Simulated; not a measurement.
# BC2N, PBE: a self-consistent calculation at fixed positions

Program: an electronic-structure code (development build), plane waves with its own PAW datasets. The cell matches entry 1525964 of the Crystallography Open Database, at 1.000 times its volume per atom.

## Input

Lengths are in Å, energies in eV and positions fractional. Keys for the starting density, mixing and convergence are left out.

```yaml
crystal:
  lattice:
    - [2.527709, 0.0, 0.0]
    - [0.0, 2.502112, 0.0]
    - [0.0, 0.0, 3.586688]
  atoms:
    - { symbol: B, position: [0.5, 0.0, 0.124] }
    - { symbol: C, position: [0.0, 0.0, 0.866] }
    - { symbol: C, position: [0.0, 0.5, 0.631] }
    - { symbol: "N", position: [0.5, 0.5, 0.38] }
kpoints:
  mp_grid: { grid: [7, 7, 5], shift: [0.0, 0.5, 0.5] }
magnetization:
  spin_polarized: false
scf:
  occupations: { method: fermi_dirac }
  lower_state_search: "off"
hamiltonian:
  pseudopotentials: { kind: paw }
  xc: pbe
basis:
  ecutwfc: 420
```

## Result

- Free energy: -1042.1121 eV per cell, -260.5280 eV per atom (its zero depends on the PAW datasets)
- Energy extrapolated to zero smearing: -1042.1121 eV per cell
- Valence electrons: 16
- k-points at the start of the run: 48
- Spin: not polarised

Electrons near each atom are the smooth valence density's integral over a sphere (radii in Å: B 1.15, C 1.06, N 1.02). The spheres may overlap, only waves up to 11 Å⁻¹ are summed, and the values aren't ionic charges.

| Atom | Electrons |
|---|---|
| B 1 | 4.42 |
| C 2 | 4.82 |
| C 3 | 4.65 |
| N 4 | 5.47 |

Long-wave Fourier components of the smooth valence density, as the integral over the cell of the density times exp(-iG·r), in electrons:

| h k l | d, Å | Re | Im |
|---|---|---|---|
| 0 0 1 | 3.587 | -1.30 | 0.25 |
| 1 0 0 | 2.528 | -0.12 | 0.00 |
| 0 1 0 | 2.502 | -1.48 | 0.00 |
| 1 0 1 | 2.066 | 1.25 | 4.05 |
| 1 0 -1 | 2.066 | 1.25 | -4.05 |
| 0 1 1 | 2.052 | 3.93 | 1.19 |
| 0 1 -1 | 2.052 | 3.93 | -1.19 |
| 0 0 2 | 1.793 | -0.10 | 1.42 |
| 1 1 0 | 1.778 | 1.40 | 0.00 |
| 1 -1 0 | 1.778 | 1.40 | 0.00 |
| 1 1 1 | 1.593 | -0.21 | -0.79 |
| 1 1 -1 | 1.593 | -0.21 | 0.79 |
| 1 -1 1 | 1.593 | -0.21 | -0.79 |
| 1 -1 -1 | 1.593 | -0.21 | 0.79 |

This state isn't known to be the ground state.
